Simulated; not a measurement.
# F2O2KFe, HSE06: a self-consistent calculation at fixed positions

Program: an electronic-structure code (development build), plane waves with its own PAW datasets. The cell is a known structure type with other elements put in, at an estimated volume. It was generated, and needn't be a real material.

## Input

Lengths are in Å, energies in eV and positions fractional. Keys for the starting density, mixing and convergence are left out.

```yaml
crystal:
  lattice:
    - [1.24266025, -3.79630209, 0.0]
    - [0.0, 2.10153178, -3.39701128]
    - [5.1774973, 3.79630209, 0.0]
  atoms:
    - { symbol: F, position: [0.356, 0.644, 0.068], spin: 0.0 }
    - { symbol: F, position: [0.644, 0.356, 0.932], spin: 0.0 }
    - { symbol: O, position: [0.102, 0.898, 0.306], spin: 0.0 }
    - { symbol: O, position: [0.898, 0.102, 0.694], spin: 0.0 }
    - { symbol: K, position: [0.5, 0.5, 0.5], spin: 0.0 }
    - { symbol: Fe, position: [0.0, 0.0, 0.0], spin: 4.0 }
kpoints:
  mp_grid: { grid: [5, 5, 3], shift: [0, 0, 0] }
magnetization:
  spin_polarized: true
scf:
  occupations: { method: fermi_dirac }
hamiltonian:
  pseudopotentials: { kind: paw }
  xc: hse06
basis:
  ecutwfc: 420
```

## Result

- Free energy: -8765.2592 eV per cell, -1460.8765 eV per atom (its zero depends on the PAW datasets)
- Energy extrapolated to zero smearing: -8765.2592 eV per cell
- Valence electrons: 51
- k-points at the start of the run: 24
- Spin: collinear
- Total spin moment of the cell: about 3.0 μB

Electrons near each atom are the smooth valence density's integral over a sphere (radii in Å: F 0.96, O 0.95, K 1.40, Fe 1.40). The spheres may overlap, only waves up to 11 Å⁻¹ are summed, and the values aren't ionic charges. The spin moments are the program's own, from other spheres that don't overlap.

| Atom | Electrons | Spin moment, μB |
|---|---|---|
| F 1 | 6.72 | 0.10 |
| F 2 | 6.72 | 0.10 |
| O 3 | 5.48 | -0.60 |
| O 4 | 5.48 | -0.60 |
| K 5 | 7.94 | -0.02 |
| Fe 6 | 15.43 | 3.89 |

Long-wave Fourier components of the smooth valence density, as its integral over the cell times exp(-iG·r), in electrons:

| h k l | d, Å | Re | Im |
|---|---|---|---|
| 0 0 1 | 5.992 | 14.9 | 0.00 |
| 0 1 0 | 3.397 | 6.46 | 0.05 |
| 1 0 0 | 3.397 | 6.46 | -0.05 |
| 1 -1 -1 | 3.397 | 6.47 | -0.10 |
| 0 1 1 | 3.228 | 16.8 | -0.10 |
| 1 0 -1 | 3.228 | 16.8 | 0.10 |
| 1 -1 0 | 3.228 | 16.8 | 0.20 |
| 0 0 2 | 2.996 | 16.6 | 0.00 |
| 0 1 -1 | 2.741 | -1.14 | 0.07 |
| 1 0 1 | 2.741 | -1.14 | -0.07 |
| 1 -1 -2 | 2.741 | -1.15 | -0.14 |
| 0 1 2 | 2.493 | -0.04 | 0.00 |
| 1 0 -2 | 2.493 | -0.04 | 0.00 |
| 1 -1 1 | 2.493 | -0.03 | -0.01 |

This state isn't known to be the ground state. A hybrid can settle in a wrong state on a partly filled d or f shell, so these values are doubtful.
